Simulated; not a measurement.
# PrS2Cs, r2SCAN: a self-consistent calculation at fixed positions

Program: an electronic-structure code (development build), plane waves with its own PAW datasets. The cell is a known structure type with other elements put in, at an estimated volume. It was generated, and needn't be a real material.

## Input

Lengths are in Å, energies in eV and positions fractional. Keys for the starting density, mixing and convergence are left out.

```yaml
crystal:
  lattice:
    - [4.294187, 0.0, 0.0]
    - [-2.147094, 3.718882, 0.0]
    - [-2.147094, 1.239627, 7.764666]
  atoms:
    - { symbol: Pr, position: [0.5, 0.5, 0.5] }
    - { symbol: S, position: [0.2329, 0.7671, 0.6987] }
    - { symbol: S, position: [0.7671, 0.2329, 0.3013] }
    - { symbol: Cs, position: [0.0, 0.0, 0.0] }
kpoints:
  mp_grid: { grid: [5, 5, 3], shift: [0.0, 0.0, 0.5] }
magnetization:
  spin_polarized: false
scf:
  occupations: { method: fermi_dirac }
  lower_state_search: standard
hamiltonian:
  pseudopotentials: { kind: paw }
  xc: r2scan
basis:
  ecutwfc: 500
```

## Result

- Free energy: -14453.1074 eV per cell, -3613.2768 eV per atom (its zero depends on the PAW datasets)
- Energy extrapolated to zero smearing: -14452.9441 eV per cell
- Valence electrons: 34
- k-points at the start of the run: 24
- Spin: not polarised

Electrons near each atom are the smooth valence density's integral over a sphere (radii in Å: Pr 1.40, S 1.32, Cs 1.40). The spheres may overlap, only waves up to 11 Å⁻¹ are summed, and the values aren't ionic charges.

| Atom | Electrons |
|---|---|
| Pr 1 | 10.29 |
| S 2 | 5.36 |
| S 3 | 5.36 |
| Cs 4 | 6.72 |

Long-wave Fourier components of the smooth valence density, as its integral over the cell times exp(-iG·r), in electrons:

| h k l | d, Å | Re | Im |
|---|---|---|---|
| 0 0 1 | 7.765 | -7.16 | 0.00 |
| 0 0 2 | 3.882 | 5.86 | 0.00 |
| 0 1 0 | 3.672 | -2.04 | 0.00 |
| 1 0 0 | 3.672 | -2.04 | 0.00 |
| 1 -1 -1 | 3.672 | -2.04 | 0.00 |
| 0 1 1 | 3.543 | 4.06 | 0.00 |
| 1 0 -1 | 3.543 | 4.06 | 0.00 |
| 1 -1 0 | 3.543 | 4.06 | 0.00 |
| 0 1 -1 | 3.134 | 14.5 | 0.00 |
| 1 0 1 | 3.134 | 14.5 | 0.00 |
| 1 -1 -2 | 3.134 | 14.5 | 0.00 |
| 0 1 2 | 2.906 | 0.03 | 0.00 |
| 1 0 -2 | 2.906 | 0.03 | 0.00 |
| 1 -1 1 | 2.906 | 0.03 | 0.00 |

This state isn't known to be the ground state.
